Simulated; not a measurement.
# Cl8SbAg3, r2SCAN: a self-consistent calculation at fixed positions

Program: an electronic-structure code (development build), plane waves with its own PAW datasets. The cell is a slab in vacuum. It was generated, and needn't be a real material.

## Input

Lengths are in Å, energies in eV and positions fractional. Keys for the starting density, mixing and convergence are left out.

```yaml
crystal:
  lattice:
    - [10.006579, 0.0, 0.0]
    - [0.369595, 7.266817, 0.0]
    - [0.0, 0.0, 20.99394169]
  atoms:
    - { symbol: Cl, position: [0.682513, 0.980379, 0.59512129] }
    - { symbol: Cl, position: [0.961588, 0.106226, 0.48776251] }
    - { symbol: Cl, position: [0.359431, 0.507223, 0.45980551] }
    - { symbol: Cl, position: [0.8098, 0.510433, 0.41514505] }
    - { symbol: Cl, position: [0.037503, 0.474814, 0.54214063] }
    - { symbol: Cl, position: [0.613516, 0.608154, 0.53943415] }
    - { symbol: Sb, position: [0.589357, 0.501928, 0.43936271] }
    - { symbol: Ag, position: [0.321877, 0.035796, 0.54006765] }
    - { symbol: Ag, position: [0.28789, 0.172624, 0.42059714] }
    - { symbol: Ag, position: [0.889958, 0.848205, 0.45429109] }
    - { symbol: Cl, position: [0.613094, 0.226651, 0.4611428] }
    - { symbol: Cl, position: [0.554214, 0.812056, 0.40487871] }
kpoints:
  mp_grid: { grid: [2, 3, 1], shift: [0.0, 0.5, 0.0] }
magnetization:
  spin_polarized: false
scf:
  occupations: { method: fermi_dirac }
  lower_state_search: "off"
hamiltonian:
  pseudopotentials: { kind: paw }
  xc: r2scan
efield:
  axis: 3
  dipole_correction: true
basis:
  ecutwfc: 500
```

## Result

- Free energy: -37977.9538 eV per cell, -3164.8295 eV per atom (its zero depends on the PAW datasets)
- Energy extrapolated to zero smearing: -37977.7970 eV per cell
- Valence electrons: 128
- k-points at the start of the run: 4
- Spin: not polarised

Electrons near each atom are the smooth valence density's integral over a sphere (radii in Å: Cl 1.28, Sb 1.40, Ag 1.40). The spheres may overlap, only waves up to 11 Å⁻¹ are summed, and the values aren't ionic charges.

| Atom | Electrons |
|---|---|
| Cl 1 | 6.01 |
| Cl 2 | 6.24 |
| Cl 3 | 6.24 |
| Cl 4 | 6.28 |
| Cl 5 | 6.02 |
| Cl 6 | 6.28 |
| Sb 7 | 13.69 |
| Ag 8 | 17.70 |
| Ag 9 | 17.77 |
| Ag 10 | 18.01 |
| Cl 11 | 6.43 |
| Cl 12 | 6.22 |

Long-wave Fourier components of the smooth valence density, as its integral over the cell times exp(-iG·r), in electrons:

| h k l | d, Å | Re | Im |
|---|---|---|---|
| 0 0 1 | 20.994 | -117 | -18.8 |
| 0 0 2 | 10.497 | 89.2 | 32.5 |
| 1 0 0 | 9.994 | -17.6 | 3.32 |
| 1 0 1 | 9.024 | 16.7 | 1.03 |
| 1 0 -1 | 9.024 | 13.2 | -5.84 |
| 0 1 0 | 7.267 | 13.0 | -4.70 |
| 1 0 2 | 7.238 | -12.4 | -5.10 |
| 1 0 -2 | 7.238 | -3.67 | 5.61 |
| 0 0 3 | 6.998 | -51.9 | -37.7 |
| 0 1 1 | 6.867 | -13.4 | 10.1 |
| 0 1 -1 | 6.867 | -10.3 | -1.28 |
| 1 1 0 | 6.025 | -19.6 | -10.2 |
| 0 1 2 | 5.975 | 11.7 | -13.1 |
| 0 1 -2 | 5.975 | 6.27 | 6.20 |

This state isn't known to be the ground state.
